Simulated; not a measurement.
# Pb2Au2Dy2, PBE: a self-consistent calculation at fixed positions

Program: an electronic-structure code (development build), plane waves with its own PAW datasets. The cell is a known structure type with other elements put in, at an estimated volume. It was generated, and needn't be a real material.

## Input

Lengths are in Å, energies in eV and positions fractional. Keys for the starting density, mixing and convergence are left out.

```yaml
crystal:
  lattice:
    - [3.41643026, 3.41643026, 6.83286053]
    - [-3.41643026, 3.41643026, 0.0]
    - [3.41643026, 3.41643026, 0.0]
  atoms:
    - { symbol: Pb, position: [0.0, 0.0, 0.0], spin: 0.0 }
    - { symbol: Pb, position: [0.5, 0.5, 0.0], spin: 0.0 }
    - { symbol: Au, position: [0.25, 0.0, 0.25], spin: 0.0 }
    - { symbol: Au, position: [0.75, 0.5, 0.25], spin: 0.0 }
    - { symbol: Dy, position: [0.0, 0.5, 0.5], spin: 5.0 }
    - { symbol: Dy, position: [0.5, 0.0, 0.5], spin: 5.0 }
kpoints:
  mp_grid: { grid: [3, 4, 5], shift: [0.5, 0.5, 0.5] }
magnetization:
  spin_polarized: true
scf:
  occupations: { method: fermi_dirac, width: 0.0131 }
hamiltonian:
  pseudopotentials: { kind: paw }
  xc: pbe
basis:
  ecutwfc: 420
```

## Result

- Free energy: -71326.0714 eV per cell, -11887.6786 eV per atom (its zero depends on the PAW datasets)
- Energy extrapolated to zero smearing: -71326.0641 eV per cell
- Valence electrons: 106
- k-points at the start of the run: 30 (the crystal's symmetry wasn't imposed)
- Spin: collinear
- Total spin moment of the cell: about 9.4 μB

Electrons near each atom are the smooth valence density's integral over a sphere (radii in Å: Pb 1.40, Au 1.40, Dy 1.40). The spheres may overlap, only waves up to 11 Å⁻¹ are summed, and the values aren't ionic charges. The spin moments are the program's own, from other spheres that don't overlap.

| Atom | Electrons | Spin moment, μB |
|---|---|---|
| Pb 1 | 12.12 | 0.01 |
| Pb 2 | 12.12 | 0.01 |
| Au 3 | 17.96 | 0.00 |
| Au 4 | 17.96 | 0.00 |
| Dy 5 | 17.79 | 4.65 |
| Dy 6 | 17.79 | 4.65 |

Long-wave Fourier components of the smooth valence density, as its integral over the cell times exp(-iG·r), in electrons:

| h k l | d, Å | Re | Im |
|---|---|---|---|
| 1 1 0 | 3.945 | -10.6 | -28.5 |
| 1 -1 0 | 3.945 | -10.6 | -28.5 |
| 2 0 1 | 3.945 | -10.6 | 28.5 |
| 0 0 1 | 3.945 | -10.6 | -28.5 |
| 2 0 0 | 3.416 | 18.3 | 0.00 |
| 1 1 1 | 3.416 | 18.3 | 0.00 |
| 1 -1 1 | 3.416 | 18.3 | 0.00 |
| 1 -1 -1 | 2.416 | 51.0 | 0.00 |
| 3 1 1 | 2.416 | 51.0 | 0.00 |
| 1 1 -1 | 2.416 | 51.0 | 0.00 |
| 3 -1 1 | 2.416 | 51.0 | 0.00 |
| 0 2 0 | 2.416 | 51.0 | 0.00 |
| 2 0 2 | 2.416 | 51.0 | 0.00 |
| 3 -1 0 | 2.060 | -9.01 | 14.6 |

This state isn't known to be the ground state. An open f shell has many self-consistent states, and a run often ends in a higher one.
